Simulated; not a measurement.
# PGa, PBEsol: a self-consistent calculation at fixed positions

Program: an electronic-structure code (development build), plane waves with its own PAW datasets. The cell is a known structure type with other elements put in, then strained and with its atoms displaced. It was generated, and needn't be a real material.

## Input

Lengths are in Å, energies in eV and positions fractional. Keys for the starting density, mixing and convergence are left out.

```yaml
crystal:
  lattice:
    - [3.231733, 0.078435, 0.031964]
    - [0.078435, 3.317282, -0.020876]
    - [0.030379, -0.019841, 3.18985]
  atoms:
    - { symbol: P, position: [0.998332, 0.931763, 0.954783] }
    - { symbol: Ga, position: [0.551481, 0.436237, 0.5336] }
kpoints:
  mp_grid: { grid: [6, 5, 6], shift: [0.5, 0.0, 0.5] }
magnetization:
  spin_polarized: false
scf:
  occupations: { method: fermi_dirac, width: 0.0206 }
  lower_state_search: "off"
hamiltonian:
  pseudopotentials: { kind: paw }
  xc: pbesol
basis:
  ecutwfc: 420
```

## Result

- Free energy: -4482.5764 eV per cell, -2241.2882 eV per atom (its zero depends on the PAW datasets)
- Energy extrapolated to zero smearing: -4482.5752 eV per cell
- Valence electrons: 18
- k-points at the start of the run: 90
- Spin: not polarised

Electrons near each atom are the smooth valence density's integral over a sphere (radii in Å: P 1.39, Ga 1.40). The spheres may overlap, only waves up to 11 Å⁻¹ are summed, and the values aren't ionic charges.

| Atom | Electrons |
|---|---|
| P 1 | 4.28 |
| Ga 2 | 11.90 |

Long-wave Fourier components of the smooth valence density, as its integral over the cell times exp(-iG·r), in electrons:

| h k l | d, Å | Re | Im |
|---|---|---|---|
| 0 1 0 | 3.314 | -6.85 | -2.84 |
| 1 0 0 | 3.228 | -6.89 | 3.02 |
| 0 0 1 | 3.189 | -7.24 | 2.53 |
| 1 1 0 | 2.370 | 8.55 | 0.95 |
| 0 1 -1 | 2.313 | 7.03 | 4.53 |
| 1 0 1 | 2.292 | 7.26 | -3.69 |
| 0 1 1 | 2.283 | 8.00 | 1.88 |
| 1 -1 0 | 2.259 | 6.25 | -5.27 |
| 1 0 -1 | 2.247 | 8.14 | -1.02 |
| 1 1 1 | 1.907 | -6.50 | 0.99 |
| 1 1 -1 | 1.898 | -6.23 | -1.87 |
| 1 -1 1 | 1.864 | -3.79 | 5.24 |
| 1 -1 -1 | 1.824 | -5.55 | 3.12 |
| 0 2 0 | 1.657 | 4.03 | 4.15 |

This state isn't known to be the ground state.
